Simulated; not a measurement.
# BaLuBiYO6, PBEsol with spin-orbit coupling: a self-consistent calculation at fixed positions

Program: an electronic-structure code (development build), plane waves with its own PAW datasets. The cell is a crystal's, with a point defect. It was generated, and needn't be a real material.

## Input

Lengths are in Å, energies in eV and positions fractional. Keys for the starting density, mixing and convergence are left out.

```yaml
crystal:
  lattice:
    - [-0.019468, 4.179607, 4.114541]
    - [4.145851, -0.018955, 4.114028]
    - [4.12044, 4.153683, 0.006456]
  atoms:
    - { symbol: Ba, position: [0.255725, 0.253797, 0.23616] }
    - { symbol: Lu, position: [0.739249, 0.738722, 0.763153] }
    - { symbol: Bi, position: [0.001251, 0.009686, 0.990978] }
    - { symbol: "Y", position: [0.520318, 0.486646, 0.501214] }
    - { symbol: O, position: [0.766472, 0.253403, 0.243507] }
    - { symbol: O, position: [0.257837, 0.751835, 0.248072] }
    - { symbol: O, position: [0.261111, 0.746474, 0.727094] }
    - { symbol: O, position: [0.756806, 0.25735, 0.747504] }
    - { symbol: O, position: [0.226692, 0.260498, 0.764195] }
    - { symbol: O, position: [0.756219, 0.745852, 0.244834] }
kpoints:
  mp_grid: { grid: [4, 4, 4], shift: [0.0, 0.5, 0.5] }
magnetization:
  noncollinear: true
  spin_orbit: true
scf:
  occupations: { method: fermi_dirac, width: 0.099 }
hamiltonian:
  pseudopotentials: { kind: paw_fr }
  xc: pbesol
basis:
  ecutwfc: 420
```

## Result

- Free energy: -39943.9249 eV per cell, -3994.3925 eV per atom (its zero depends on the PAW datasets)
- Energy extrapolated to zero smearing: -39943.8747 eV per cell
- Valence electrons: 97
- k-points at the start of the run: 32
- Spin: spinor wavefunctions, with every site's spin moment under 0.01 μB

Electrons near each atom are the smooth valence density's integral over a sphere (radii in Å: Ba 1.40, Lu 1.40, Bi 1.40, Y 1.40, O 0.95). The spheres may overlap, only waves up to 11 Å⁻¹ are summed, and the values aren't ionic charges.

| Atom | Electrons |
|---|---|
| Ba 1 | 7.39 |
| Lu 2 | 22.46 |
| Bi 3 | 13.53 |
| Y 4 | 9.93 |
| O 5 | 5.73 |
| O 6 | 5.65 |
| O 7 | 5.68 |
| O 8 | 5.75 |
| O 9 | 5.74 |
| O 10 | 5.70 |

Long-wave Fourier components of the smooth valence density, as its integral over the cell times exp(-iG·r), in electrons:

| h k l | d, Å | Re | Im |
|---|---|---|---|
| 1 0 0 | 4.801 | 2.83 | 15.3 |
| 0 1 0 | 4.801 | 0.67 | 13.2 |
| 1 1 1 | 4.772 | 3.22 | -14.2 |
| 0 0 1 | 4.762 | 5.56 | 15.0 |
| 1 0 1 | 4.176 | 2.66 | 0.21 |
| 0 1 1 | 4.143 | 2.73 | -1.23 |
| 1 1 0 | 4.111 | 2.85 | -5.47 |
| 1 -1 0 | 2.957 | 24.1 | 0.76 |
| 2 1 1 | 2.932 | 23.9 | 0.68 |
| 0 1 -1 | 2.927 | 23.7 | 1.34 |
| 1 1 2 | 2.925 | 24.1 | -0.69 |
| 1 2 1 | 2.920 | 23.8 | 1.08 |
| 1 0 -1 | 2.916 | 24.0 | 1.33 |
| 2 0 1 | 2.521 | 4.75 | -11.6 |

This state isn't known to be the ground state.
